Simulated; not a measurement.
# Te4TiDy, PBE: a self-consistent calculation at fixed positions

Program: an electronic-structure code (development build), plane waves with its own PAW datasets. The cell is disordered. It was generated, and needn't be a real material.

## Input

Lengths are in Å, energies in eV and positions fractional. Keys for the starting density, mixing and convergence are left out.

```yaml
crystal:
  lattice:
    - [5.552357, -0.850185, 0.063884]
    - [0.413556, 5.428197, 0.502498]
    - [-1.053864, -0.065304, 6.137113]
  atoms:
    - { symbol: Te, position: [0.606061, 0.981458, 0.296489] }
    - { symbol: Te, position: [0.624062, 0.176007, 0.843308] }
    - { symbol: Ti, position: [0.140709, 0.023597, 0.535859] }
    - { symbol: Te, position: [0.422272, 0.660851, 0.87798] }
    - { symbol: Te, position: [0.502312, 0.465684, 0.433565] }
    - { symbol: Dy, position: [0.965904, 0.572903, 0.159939] }
kpoints:
  mp_grid: { grid: [3, 4, 3], shift: [0.0, 0.0, 0.5] }
magnetization:
  spin_polarized: false
scf:
  occupations: { method: fermi_dirac }
  lower_state_search: "off"
hamiltonian:
  pseudopotentials: { kind: paw }
  xc: pbe
basis:
  ecutwfc: 420
```

## Result

- Free energy: -41020.5483 eV per cell, -6836.7580 eV per atom (its zero depends on the PAW datasets)
- Energy extrapolated to zero smearing: -41020.0538 eV per cell
- Valence electrons: 96
- k-points at the start of the run: 19
- Spin: not polarised

Electrons near each atom are the smooth valence density's integral over a sphere (radii in Å: Te 1.40, Ti 1.40, Dy 1.40). The spheres may overlap, only waves up to 11 Å⁻¹ are summed, and the values aren't ionic charges.

| Atom | Electrons |
|---|---|
| Te 1 | 14.11 |
| Te 2 | 14.10 |
| Ti 3 | 10.45 |
| Te 4 | 14.12 |
| Te 5 | 14.14 |
| Dy 6 | 17.83 |

Long-wave Fourier components of the smooth valence density, as its integral over the cell times exp(-iG·r), in electrons:

| h k l | d, Å | Re | Im |
|---|---|---|---|
| 0 0 1 | 6.143 | 0.24 | -10.2 |
| 1 0 0 | 5.538 | -22.3 | 7.37 |
| 0 1 0 | 5.443 | -6.16 | 4.10 |
| 1 0 -1 | 4.460 | -4.68 | 19.3 |
| 0 1 1 | 4.194 | -2.25 | 15.2 |
| 1 -1 0 | 4.015 | -12.3 | -1.85 |
| 0 1 -1 | 3.964 | -18.1 | 1.09 |
| 1 0 1 | 3.837 | 11.5 | -4.99 |
| 1 1 0 | 3.762 | 4.76 | 9.30 |
| 1 -1 -1 | 3.620 | -19.8 | 0.83 |
| 1 1 -1 | 3.302 | -15.0 | -18.4 |
| 1 -1 1 | 3.150 | -26.5 | 11.3 |
| 1 1 1 | 3.122 | -3.62 | 30.1 |
| 0 0 2 | 3.071 | -3.79 | 15.9 |

This state isn't known to be the ground state.
